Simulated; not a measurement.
# Pt2DySn2, r2SCAN +U with spin-orbit coupling: a self-consistent calculation at fixed positions

Program: an electronic-structure code (development build), plane waves with its own PAW datasets. The cell is a known structure type with other elements put in, at an estimated volume. It was generated, and needn't be a real material.

## Input

Lengths are in Å, energies in eV and positions fractional. Keys for the starting density, mixing and convergence are left out.

```yaml
crystal:
  lattice:
    - [0.0, 4.525383, 0.0]
    - [4.525383, 0.0, 0.0]
    - [2.262692, 2.262692, -5.346099]
  atoms:
    - { symbol: Pt, position: [0.75, 0.25, 0.5] }
    - { symbol: Pt, position: [0.25, 0.75, 0.5] }
    - { symbol: Dy, position: [0.0, 0.0, 0.0] }
    - { symbol: Sn, position: [0.375, 0.375, 0.25] }
    - { symbol: Sn, position: [0.625, 0.625, 0.75] }
kpoints:
  mp_grid: { grid: [4, 4, 4], shift: [0.0, 0.0, 0.0] }
magnetization:
  noncollinear: true
  spin_orbit: true
scf:
  occupations: { method: fermi_dirac }
hamiltonian:
  pseudopotentials: { kind: paw_fr }
  xc: r2scan
  hubbard:
    projectors: all-electron-ortho-atomic
    sites: [{ species: Pt, l: d, u_eff: 6.73 }]
basis:
  ecutwfc: 500
```

## Result

- Free energy: -47672.7855 eV per cell, -9534.5571 eV per atom (its zero depends on the PAW datasets)
- Energy extrapolated to zero smearing: -47672.5818 eV per cell
- Valence electrons: 84
- k-points at the start of the run: 36 (the crystal's symmetry wasn't imposed)
- Spin: spinor wavefunctions, with every site's spin moment under 0.01 μB

Electrons near each atom are the smooth valence density's integral over a sphere (radii in Å: Pt 1.40, Dy 1.40, Sn 1.40). The spheres may overlap, only waves up to 11 Å⁻¹ are summed, and the values aren't ionic charges.

| Atom | Electrons |
|---|---|
| Pt 1 | 17.25 |
| Pt 2 | 17.25 |
| Dy 3 | 17.67 |
| Sn 4 | 12.51 |
| Sn 5 | 12.51 |

Eigenvalues of the Hubbard occupation matrices (spin and orbital together):

- Pt 1 5d: 0.92 0.92 0.93 0.93 0.93 0.93 0.96 0.96 0.96 0.96
- Pt 2 5d: 0.92 0.92 0.93 0.93 0.93 0.93 0.96 0.96 0.96 0.96

Long-wave Fourier components of the smooth valence density, as its integral over the cell times exp(-iG·r), in electrons:

| h k l | d, Å | Re | Im |
|---|---|---|---|
| 0 0 1 | 5.346 | -14.0 | 0.00 |
| 0 1 1 | 4.168 | 0.67 | 0.00 |
| 1 0 1 | 4.168 | 0.67 | 0.00 |
| 0 1 0 | 4.168 | 0.67 | 0.00 |
| 1 0 0 | 4.168 | 0.67 | 0.00 |
| 1 -1 0 | 3.200 | 6.97 | 0.00 |
| 1 1 1 | 3.200 | 6.97 | 0.00 |
| 0 1 2 | 2.800 | 22.7 | 0.00 |
| 1 0 2 | 2.800 | 22.7 | 0.00 |
| 0 1 -1 | 2.800 | 22.7 | 0.00 |
| 1 0 -1 | 2.800 | 22.7 | 0.00 |
| 1 1 2 | 2.746 | 32.0 | 0.00 |
| 1 -1 1 | 2.746 | 32.0 | 0.00 |
| 1 -1 -1 | 2.746 | 32.0 | 0.00 |

A later search on this cell and these settings reached a lower state, so the state above isn't the ground state. An open f shell has many self-consistent states, and a run often ends in a higher one.
